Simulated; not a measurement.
# Sn2Li2Pd4, PBE: a self-consistent calculation at fixed positions

Program: an electronic-structure code (development build), plane waves with its own PAW datasets. The cell is a slab in vacuum. It was generated, and needn't be a real material.

## Input

Lengths are in Å, energies in eV and positions fractional. Keys for the starting density, mixing and convergence are left out.

```yaml
crystal:
  lattice:
    - [4.399467, 0.0, 0.0]
    - [2.326384, 3.733184, 0.0]
    - [0.0, 0.0, 23.25486665]
  atoms:
    - { symbol: Sn, position: [0.01728, 0.071272, 0.36551489] }
    - { symbol: Sn, position: [0.359781, 0.358463, 0.52624717] }
    - { symbol: Li, position: [0.746874, 0.676058, 0.45752931] }
    - { symbol: Li, position: [0.065993, 0.94347, 0.59784004] }
    - { symbol: Pd, position: [0.349979, 0.383581, 0.4034424] }
    - { symbol: Pd, position: [0.754198, 0.653094, 0.55494569] }
    - { symbol: Pd, position: [0.071636, 0.005335, 0.47934323] }
    - { symbol: Pd, position: [0.442996, 0.278181, 0.63448511] }
kpoints:
  mp_grid: { grid: [5, 5, 1], shift: [0.5, 0.5, 0.0] }
magnetization:
  spin_polarized: false
scf:
  occupations: { method: fermi_dirac }
  lower_state_search: "off"
hamiltonian:
  pseudopotentials: { kind: paw }
  xc: pbe
efield:
  axis: 3
  dipole_correction: true
  amplitude: -0.113
basis:
  ecutwfc: 420
```

## Result

- Free energy: -40350.4281 eV per cell, -5043.8035 eV per atom (its zero depends on the PAW datasets)
- Energy extrapolated to zero smearing: -40350.3595 eV per cell
- Valence electrons: 106
- k-points at the start of the run: 13
- Spin: not polarised

Electrons near each atom are the smooth valence density's integral over a sphere (radii in Å: Sn 1.40, Li 1.40, Pd 1.40). The spheres may overlap, only waves up to 11 Å⁻¹ are summed, and the values aren't ionic charges.

| Atom | Electrons |
|---|---|
| Sn 1 | 12.24 |
| Sn 2 | 12.65 |
| Li 3 | 3.32 |
| Li 4 | 3.00 |
| Pd 5 | 17.32 |
| Pd 6 | 17.50 |
| Pd 7 | 17.42 |
| Pd 8 | 17.16 |

Long-wave Fourier components of the smooth valence density, as its integral over the cell times exp(-iG·r), in electrons:

| h k l | d, Å | Re | Im |
|---|---|---|---|
| 0 0 1 | 23.255 | -89.2 | -0.23 |
| 0 0 2 | 11.627 | 48.8 | 0.08 |
| 0 0 3 | 7.752 | -8.06 | 0.86 |
| 0 0 4 | 5.814 | -13.6 | -2.98 |
| 0 0 5 | 4.651 | 11.8 | 6.34 |
| 0 0 6 | 3.876 | 2.79 | -10.1 |
| 1 1 0 | 3.846 | 3.27 | 16.5 |
| 1 1 1 | 3.795 | -7.94 | -22.8 |
| 1 1 -1 | 3.795 | 4.21 | -0.47 |
| 1 0 0 | 3.734 | -2.76 | -15.1 |
| 0 1 0 | 3.733 | -3.15 | -20.6 |
| 1 0 1 | 3.687 | -5.83 | -1.45 |
| 1 0 -1 | 3.687 | 7.19 | 24.9 |
| 0 1 1 | 3.686 | 2.46 | 7.39 |

This state isn't known to be the ground state.
